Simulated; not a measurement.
# Ca2ISi, a composed functional with spin-orbit coupling: a self-consistent calculation at fixed positions

Program: an electronic-structure code (development build), plane waves with its own PAW datasets. The cell is a known structure type with other elements put in, then strained and with its atoms displaced. It was generated, and needn't be a real material.

## Input

Lengths are in Å, energies in eV and positions fractional. Keys for the starting density, mixing and convergence are left out.

```yaml
crystal:
  lattice:
    - [4.275478, -0.011993, -0.023273]
    - [-2.148126, 3.811913, 0.022487]
    - [-2.181141, 1.296138, 7.557265]
  atoms:
    - { symbol: Ca, position: [0.215375, 0.755634, 0.697895] }
    - { symbol: Ca, position: [0.746262, 0.214787, 0.301894] }
    - { symbol: I, position: [0.990975, 0.997007, 0.994845] }
    - { symbol: Si, position: [0.51899, 0.521743, 0.494354] }
kpoints:
  mp_grid: { grid: [3, 3, 1], shift: [0, 0, 0] }
magnetization:
  noncollinear: true
  spin_orbit: true
scf:
  occupations: { method: fermi_dirac }
hamiltonian:
  pseudopotentials: { kind: paw_fr }
  xc:
    exchange: pbe
    correlation: pbe
    exx: { coeff: 0.165, omega: 0.287 }
basis:
  ecutwfc: 420
```

## Result

The hybrid ran on the mesh above. Its free energy and density were then corrected to a 5×5×3 mesh, by adding the change that a PBE run showed between the two meshes.

- Free energy: -11789.2566 eV per cell, -2947.3141 eV per atom (its zero depends on the PAW datasets)
- Valence electrons: 41
- k-points at the start of the run: 5
- Spin: spinor wavefunctions, with every site's spin moment under 0.01 μB

Electrons near each atom are the smooth valence density's integral over a sphere (radii in Å: Ca 1.40, I 1.40, Si 1.40). The spheres may overlap, only waves up to 11 Å⁻¹ are summed, and the values aren't ionic charges.

| Atom | Electrons |
|---|---|
| Ca 1 | 8.42 |
| Ca 2 | 8.43 |
| I 3 | 15.15 |
| Si 4 | 3.22 |

Long-wave Fourier components of the smooth valence density, as its integral over the cell times exp(-iG·r), in electrons:

| h k l | d, Å | Re | Im |
|---|---|---|---|
| 0 0 1 | 7.542 | 6.30 | 0.38 |
| 0 0 2 | 3.771 | 3.41 | 0.90 |
| 0 1 0 | 3.750 | 11.8 | 0.67 |
| 1 -1 -1 | 3.694 | 11.3 | 0.14 |
| 1 0 0 | 3.666 | 11.2 | 1.06 |
| 0 1 1 | 3.613 | 0.95 | -0.76 |
| 1 0 -1 | 3.540 | 1.03 | -1.48 |
| 1 -1 0 | 3.535 | 0.94 | 0.13 |
| 0 1 -1 | 3.149 | 22.1 | 0.57 |
| 1 -1 -2 | 3.135 | 22.2 | -0.08 |
| 1 0 1 | 3.098 | 21.9 | 2.05 |
| 0 1 2 | 2.921 | 14.4 | 1.41 |
| 1 0 -2 | 2.882 | 14.6 | 0.77 |
| 1 -1 1 | 2.864 | 14.5 | 0.80 |

This state isn't known to be the ground state.
